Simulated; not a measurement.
# VN, a composed functional: a self-consistent calculation at fixed positions

Program: an electronic-structure code (development build), plane waves with its own PAW datasets. The cell is a known structure type with other elements put in, at an estimated volume. It was generated, and needn't be a real material.

## Input

Lengths are in Å, energies in eV and positions fractional. Keys for the starting density, mixing and convergence are left out.

```yaml
crystal:
  lattice:
    - [0.0, 2.116137, 2.116137]
    - [2.116137, 0.0, 2.116137]
    - [2.116137, 2.116137, 0.0]
  atoms:
    - { symbol: V, position: [0.0, 0.0, 0.0] }
    - { symbol: "N", position: [0.5, 0.5, 0.5] }
kpoints:
  mp_grid: { grid: [7, 7, 7], shift: [0.0, 0.0, 0.0] }
magnetization:
  spin_polarized: false
scf:
  occupations: { method: fermi_dirac }
  lower_state_search: "off"
hamiltonian:
  pseudopotentials: { kind: paw }
  xc: { exchange: r2scan, correlation: pbesol }
basis:
  ecutwfc: 500
```

## Result

- Free energy: -3308.9186 eV per cell, -1654.4593 eV per atom (its zero depends on the PAW datasets)
- Energy extrapolated to zero smearing: -3308.8891 eV per cell
- Valence electrons: 18
- k-points at the start of the run: 20
- Spin: not polarised

Electrons near each atom are the smooth valence density's integral over a sphere (radii in Å: V 1.40, N 1.02). The spheres may overlap, only waves up to 11 Å⁻¹ are summed, and the values aren't ionic charges.

| Atom | Electrons |
|---|---|
| V 1 | 12.67 |
| N 2 | 5.05 |

Long-wave Fourier components of the smooth valence density, as its integral over the cell times exp(-iG·r), in electrons:

| h k l | d, Å | Re | Im |
|---|---|---|---|
| 0 0 1 | 2.443 | 4.19 | 0.00 |
| 0 1 0 | 2.443 | 4.19 | 0.00 |
| 1 0 0 | 2.443 | 4.19 | 0.00 |
| 1 1 1 | 2.443 | 4.19 | 0.00 |
| 0 1 1 | 2.116 | 8.36 | 0.00 |
| 1 0 1 | 2.116 | 8.36 | 0.00 |
| 1 1 0 | 2.116 | 8.36 | 0.00 |
| 0 1 -1 | 1.496 | 4.72 | 0.00 |
| 1 0 -1 | 1.496 | 4.72 | 0.00 |
| 1 1 2 | 1.496 | 4.72 | 0.00 |
| 1 -1 0 | 1.496 | 4.72 | 0.00 |
| 1 2 1 | 1.496 | 4.72 | 0.00 |
| 2 1 1 | 1.496 | 4.72 | 0.00 |
| 0 1 2 | 1.276 | 2.09 | 0.00 |

This state isn't known to be the ground state.
